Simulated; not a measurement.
# Ag2Ru4, PBE: a self-consistent calculation at fixed positions

Program: an electronic-structure code (development build), plane waves with its own PAW datasets. The cell is a known structure type with other elements put in, at an estimated volume. It was generated, and needn't be a real material.

## Input

Lengths are in Å, energies in eV and positions fractional. Keys for the starting density, mixing and convergence are left out.

```yaml
crystal:
  lattice:
    - [0.0, 3.565106, 3.565106]
    - [3.565106, 0.0, 3.565106]
    - [3.565106, 3.565106, 0.0]
  atoms:
    - { symbol: Ag, position: [0.0, 0.0, 0.0] }
    - { symbol: Ag, position: [0.25, 0.25, 0.25] }
    - { symbol: Ru, position: [0.625, 0.625, 0.625] }
    - { symbol: Ru, position: [0.125, 0.625, 0.625] }
    - { symbol: Ru, position: [0.625, 0.625, 0.125] }
    - { symbol: Ru, position: [0.625, 0.125, 0.625] }
kpoints:
  mp_grid: { grid: [5, 5, 5], shift: [0.0, 0.0, 0.0] }
magnetization:
  spin_polarized: false
scf:
  occupations: { method: methfessel_paxton, width: 0.0914 }
  lower_state_search: "off"
hamiltonian:
  pseudopotentials: { kind: paw }
  xc: pbe
basis:
  ecutwfc: 420
```

## Result

- Free energy: -38691.4178 eV per cell, -6448.5696 eV per atom (its zero depends on the PAW datasets)
- Energy extrapolated to zero smearing: -38691.4187 eV per cell
- Valence electrons: 102
- k-points at the start of the run: 10
- Spin: not polarised

Electrons near each atom are the smooth valence density's integral over a sphere (radii in Å: Ag 1.40, Ru 1.40). The spheres may overlap, only waves up to 11 Å⁻¹ are summed, and the values aren't ionic charges.

| Atom | Electrons |
|---|---|
| Ag 1 | 18.14 |
| Ag 2 | 18.14 |
| Ru 3 | 15.45 |
| Ru 4 | 15.45 |
| Ru 5 | 15.45 |
| Ru 6 | 15.45 |

Long-wave Fourier components of the smooth valence density, as its integral over the cell times exp(-iG·r), in electrons:

| h k l | d, Å | Re | Im |
|---|---|---|---|
| 1 1 1 | 4.117 | -1.90 | -1.90 |
| 0 1 0 | 4.117 | -1.90 | 1.90 |
| 1 0 0 | 4.117 | -1.90 | 1.90 |
| 0 0 1 | 4.117 | -1.90 | 1.90 |
| 1 1 2 | 2.521 | 21.7 | 0.00 |
| 1 2 1 | 2.521 | 21.7 | 0.00 |
| 1 -1 0 | 2.521 | 21.7 | 0.00 |
| 2 1 1 | 2.521 | 21.7 | 0.00 |
| 0 1 -1 | 2.521 | 21.7 | 0.00 |
| 1 0 -1 | 2.521 | 21.7 | 0.00 |
| 0 2 1 | 2.150 | 18.3 | 18.3 |
| 1 2 0 | 2.150 | 18.3 | 18.3 |
| 1 2 2 | 2.150 | 18.3 | -18.3 |
| 1 -1 1 | 2.150 | 18.3 | -18.3 |

This state isn't known to be the ground state.
